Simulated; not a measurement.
# SeSm, PBE: a self-consistent calculation at fixed positions

Program: an electronic-structure code (development build), plane waves with its own PAW datasets. The cell is a known structure type with other elements put in, then strained and with its atoms displaced. It was generated, and needn't be a real material.

## Input

Lengths are in Å, energies in eV and positions fractional. Keys for the starting density, mixing and convergence are left out.

```yaml
crystal:
  lattice:
    - [-0.049206, 2.927616, 2.9026]
    - [2.888191, -0.021669, 2.875063]
    - [2.920736, 2.932623, -0.054213]
  atoms:
    - { symbol: Se, position: [0.528154, 0.408017, 0.481881] }
    - { symbol: Sm, position: [0.040813, 0.001843, 0.966898] }
kpoints:
  mp_grid: { grid: [5, 5, 5], shift: [0.5, 0.5, 0.5] }
magnetization:
  spin_polarized: false
scf:
  occupations: { method: fermi_dirac }
  lower_state_search: "off"
hamiltonian:
  pseudopotentials: { kind: paw }
  xc: pbe
basis:
  ecutwfc: 420
```

## Result

- Free energy: -13712.6801 eV per cell, -6856.3401 eV per atom (its zero depends on the PAW datasets)
- Energy extrapolated to zero smearing: -13712.2963 eV per cell
- Valence electrons: 32
- k-points at the start of the run: 63
- Spin: not polarised

Electrons near each atom are the smooth valence density's integral over a sphere (radii in Å: Se 1.40, Sm 1.40). The spheres may overlap, only waves up to 11 Å⁻¹ are summed, and the values aren't ionic charges.

| Atom | Electrons |
|---|---|
| Se 1 | 15.26 |
| Sm 2 | 13.82 |

Long-wave Fourier components of the smooth valence density, as the integral over the cell of the density times exp(-iG·r), in electrons:

| h k l | d, Å | Re | Im |
|---|---|---|---|
| 0 0 1 | 3.417 | -2.21 | 0.68 |
| 1 0 0 | 3.409 | -2.21 | -0.40 |
| 0 1 0 | 3.366 | -0.16 | -6.55 |
| 1 1 1 | 3.333 | -0.59 | -6.35 |
| 1 0 1 | 2.941 | 19.3 | -1.09 |
| 0 1 1 | 2.928 | 16.6 | 8.51 |
| 1 1 0 | 2.915 | 18.0 | 1.95 |
| 1 0 -1 | 2.095 | 12.7 | -4.80 |
| 1 -1 0 | 2.081 | 11.2 | -6.88 |
| 0 1 -1 | 2.080 | 12.6 | 2.43 |
| 1 1 2 | 2.069 | 11.9 | 5.54 |
| 2 1 1 | 2.061 | 12.7 | 0.98 |
| 1 2 1 | 2.038 | 8.90 | 6.65 |
| 1 -1 -1 | 1.781 | -0.73 | 3.40 |

This state isn't known to be the ground state. Spin polarisation was switched off, and a magnetic state may lie much lower.
